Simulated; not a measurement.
# PBr, BLYP: a self-consistent calculation at fixed positions

Program: an electronic-structure code (development build), plane waves with its own PAW datasets. The cell is a known structure type with other elements put in, at an estimated volume. It was generated, and needn't be a real material.

## Input

Lengths are in Å, energies in eV and positions fractional. Keys for the starting density, mixing and convergence are left out.

```yaml
crystal:
  lattice:
    - [0.0, 2.90688, 2.90688]
    - [2.90688, 0.0, 2.90688]
    - [2.90688, 2.90688, 0.0]
  atoms:
    - { symbol: P, position: [0.0, 0.0, 0.0] }
    - { symbol: Br, position: [0.25, 0.25, 0.25] }
kpoints:
  mp_grid: { grid: [5, 5, 5], shift: [0.0, 0.0, 0.0] }
magnetization:
  spin_polarized: false
scf:
  occupations: { method: cold, width: 0.0127 }
  lower_state_search: "off"
hamiltonian:
  pseudopotentials: { kind: paw }
  xc: blyp
basis:
  ecutwfc: 420
```

## Result

- Free energy: -3551.5597 eV per cell, -1775.7799 eV per atom (its zero depends on the PAW datasets)
- Energy extrapolated to zero smearing: -3551.5596 eV per cell
- Valence electrons: 12
- k-points at the start of the run: 10
- Spin: not polarised

Electrons near each atom are the smooth valence density's integral over a sphere (radii in Å: P 1.39, Br 1.40). The spheres may overlap, only waves up to 11 Å⁻¹ are summed, and the values aren't ionic charges.

| Atom | Electrons |
|---|---|
| P 1 | 4.29 |
| Br 2 | 6.14 |

Long-wave Fourier components of the smooth valence density, as its integral over the cell times exp(-iG·r), in electrons:

| h k l | d, Å | Re | Im |
|---|---|---|---|
| 0 0 1 | 3.357 | 2.15 | -3.33 |
| 0 1 0 | 3.357 | 2.15 | -3.33 |
| 1 0 0 | 3.357 | 2.15 | -3.33 |
| 1 1 1 | 3.357 | 2.15 | 3.33 |
| 0 1 1 | 2.907 | -1.02 | 0.00 |
| 1 0 1 | 2.907 | -1.02 | 0.00 |
| 1 1 0 | 2.907 | -1.02 | 0.00 |
| 0 1 -1 | 2.055 | 1.34 | 0.00 |
| 1 0 -1 | 2.055 | 1.34 | 0.00 |
| 1 1 2 | 2.055 | 1.34 | 0.00 |
| 1 2 1 | 2.055 | 1.34 | 0.00 |
| 1 -1 0 | 2.055 | 1.34 | 0.00 |
| 2 1 1 | 2.055 | 1.34 | 0.00 |
| 1 1 -1 | 1.753 | 0.05 | -0.28 |

This state isn't known to be the ground state.
